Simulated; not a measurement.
# Bi8Ti3Zn, PBE: a self-consistent calculation at fixed positions

Program: an electronic-structure code (development build), plane waves with its own PAW datasets. The cell is a crystal's, with a point defect. It was generated, and needn't be a real material.

## Input

Lengths are in Å, energies in eV and positions fractional. Keys for the starting density, mixing and convergence are left out.

```yaml
crystal:
  lattice:
    - [-5.598468, -0.151269, 0.15621]
    - [2.535227, 0.031958, 9.705039]
    - [2.934559, 5.379608, -0.101224]
  atoms:
    - { symbol: Bi, position: [0.048208, 0.092919, 0.252627] }
    - { symbol: Bi, position: [0.199189, 0.409286, 0.262401] }
    - { symbol: Bi, position: [0.927455, 0.90033, 0.752895] }
    - { symbol: Bi, position: [0.796206, 0.594826, 0.75754] }
    - { symbol: Bi, position: [0.462951, 0.253782, 0.929774] }
    - { symbol: Bi, position: [0.806178, 0.251929, 0.587579] }
    - { symbol: Bi, position: [0.531731, 0.732947, 0.070599] }
    - { symbol: Bi, position: [0.199678, 0.739866, 0.425315] }
    - { symbol: Ti, position: [0.479753, 0.996933, 0.243847] }
    - { symbol: Ti, position: [0.738264, 0.498578, 0.22253] }
    - { symbol: Zn, position: [0.482517, 0.999665, 0.743921] }
    - { symbol: Ti, position: [0.238527, 0.498461, 0.745162] }
kpoints:
  mp_grid: { grid: [4, 2, 4], shift: [0.5, 0.0, 0.0] }
magnetization:
  spin_polarized: false
scf:
  occupations: { method: fermi_dirac }
  lower_state_search: "off"
hamiltonian:
  pseudopotentials: { kind: paw }
  xc: pbe
basis:
  ecutwfc: 420
```

## Result

- Free energy: -109990.4015 eV per cell, -9165.8668 eV per atom (its zero depends on the PAW datasets)
- Energy extrapolated to zero smearing: -109990.2650 eV per cell
- Valence electrons: 168
- k-points at the start of the run: 16
- Spin: not polarised

Electrons near each atom are the smooth valence density's integral over a sphere (radii in Å: Bi 1.40, Ti 1.40, Zn 1.40). The spheres may overlap, only waves up to 11 Å⁻¹ are summed, and the values aren't ionic charges.

| Atom | Electrons |
|---|---|
| Bi 1 | 12.89 |
| Bi 2 | 12.91 |
| Bi 3 | 12.88 |
| Bi 4 | 12.92 |
| Bi 5 | 12.92 |
| Bi 6 | 12.88 |
| Bi 7 | 12.94 |
| Bi 8 | 12.89 |
| Ti 9 | 10.72 |
| Ti 10 | 10.96 |
| Zn 11 | 11.18 |
| Ti 12 | 10.93 |

Long-wave Fourier components of the smooth valence density, as its integral over the cell times exp(-iG·r), in electrons:

| h k l | d, Å | Re | Im |
|---|---|---|---|
| 0 1 0 | 9.772 | -3.09 | 0.71 |
| 0 0 1 | 5.298 | 1.82 | 1.49 |
| 1 0 -1 | 4.954 | -7.47 | 3.35 |
| 0 2 0 | 4.886 | 11.0 | -2.18 |
| 1 -1 -1 | 4.830 | 10.9 | -2.45 |
| 1 0 0 | 4.746 | -6.59 | -1.12 |
| 0 1 -1 | 4.671 | 2.75 | -0.54 |
| 1 -1 0 | 4.649 | -6.74 | 0.01 |
| 0 1 1 | 4.645 | -6.03 | 1.53 |
| 1 1 -1 | 4.098 | 8.00 | 0.94 |
| 1 1 0 | 3.969 | -6.95 | -1.35 |
| 1 -2 -1 | 3.894 | -4.28 | 1.13 |
| 1 -2 0 | 3.805 | -6.17 | -2.80 |
| 0 2 -1 | 3.604 | 2.31 | -0.38 |

This state isn't known to be the ground state.
